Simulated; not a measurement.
# KRh2P2, r2SCAN: a self-consistent calculation at fixed positions

Program: an electronic-structure code (development build), plane waves with its own PAW datasets. The cell is strained, with displaced atoms. It was generated, and needn't be a real material.

## Input

Lengths are in Å, energies in eV and positions fractional. Keys for the starting density, mixing and convergence are left out.

```yaml
crystal:
  lattice:
    - [0.003265, 3.904515, 0.030264]
    - [3.854772, 0.003265, 0.026801]
    - [1.884214, 1.903298, -6.450637]
  atoms:
    - { symbol: K, position: [0.995747, 0.000681, 0.001648] }
    - { symbol: Rh, position: [0.733522, 0.255384, 0.51173] }
    - { symbol: Rh, position: [0.240117, 0.75797, 0.501529] }
    - { symbol: P, position: [0.383028, 0.363693, 0.279181] }
    - { symbol: P, position: [0.615418, 0.646545, 0.72428] }
kpoints:
  mp_grid: { grid: [5, 5, 3], shift: [0.5, 0.5, 0.5] }
magnetization:
  spin_polarized: false
scf:
  occupations: { method: fermi_dirac }
  lower_state_search: "off"
hamiltonian:
  pseudopotentials: { kind: paw }
  xc: r2scan
basis:
  ecutwfc: 500
```

## Result

- Free energy: -15895.0769 eV per cell, -3179.0154 eV per atom (its zero depends on the PAW datasets)
- Energy extrapolated to zero smearing: -15895.0540 eV per cell
- Valence electrons: 53
- k-points at the start of the run: 38
- Spin: not polarised

Electrons near each atom are the smooth valence density's integral over a sphere (radii in Å: K 1.40, Rh 1.40, P 1.39). The spheres may overlap, only waves up to 11 Å⁻¹ are summed, and the values aren't ionic charges.

| Atom | Electrons |
|---|---|
| K 1 | 7.87 |
| Rh 2 | 16.50 |
| Rh 3 | 16.47 |
| P 4 | 4.68 |
| P 5 | 4.77 |

Long-wave Fourier components of the smooth valence density, as its integral over the cell times exp(-iG·r), in electrons:

| h k l | d, Å | Re | Im |
|---|---|---|---|
| 0 0 1 | 6.478 | -24.2 | 1.21 |
| 1 0 0 | 3.754 | 1.57 | 0.09 |
| 1 0 1 | 3.722 | 2.96 | 0.10 |
| 0 1 0 | 3.708 | 2.92 | 0.07 |
| 0 1 1 | 3.681 | 3.18 | 0.01 |
| 0 0 2 | 3.239 | 24.0 | -1.91 |
| 1 0 -1 | 2.919 | 8.52 | 0.37 |
| 0 1 -1 | 2.896 | 6.78 | -0.03 |
| 1 0 2 | 2.874 | 8.58 | -0.02 |
| 0 1 2 | 2.856 | 6.24 | -0.12 |
| 1 1 1 | 2.745 | -12.3 | -0.04 |
| 1 -1 0 | 2.741 | -12.2 | -2.22 |
| 1 1 0 | 2.547 | 22.4 | 0.84 |
| 1 -1 -1 | 2.525 | 22.1 | 3.18 |

This state isn't known to be the ground state.
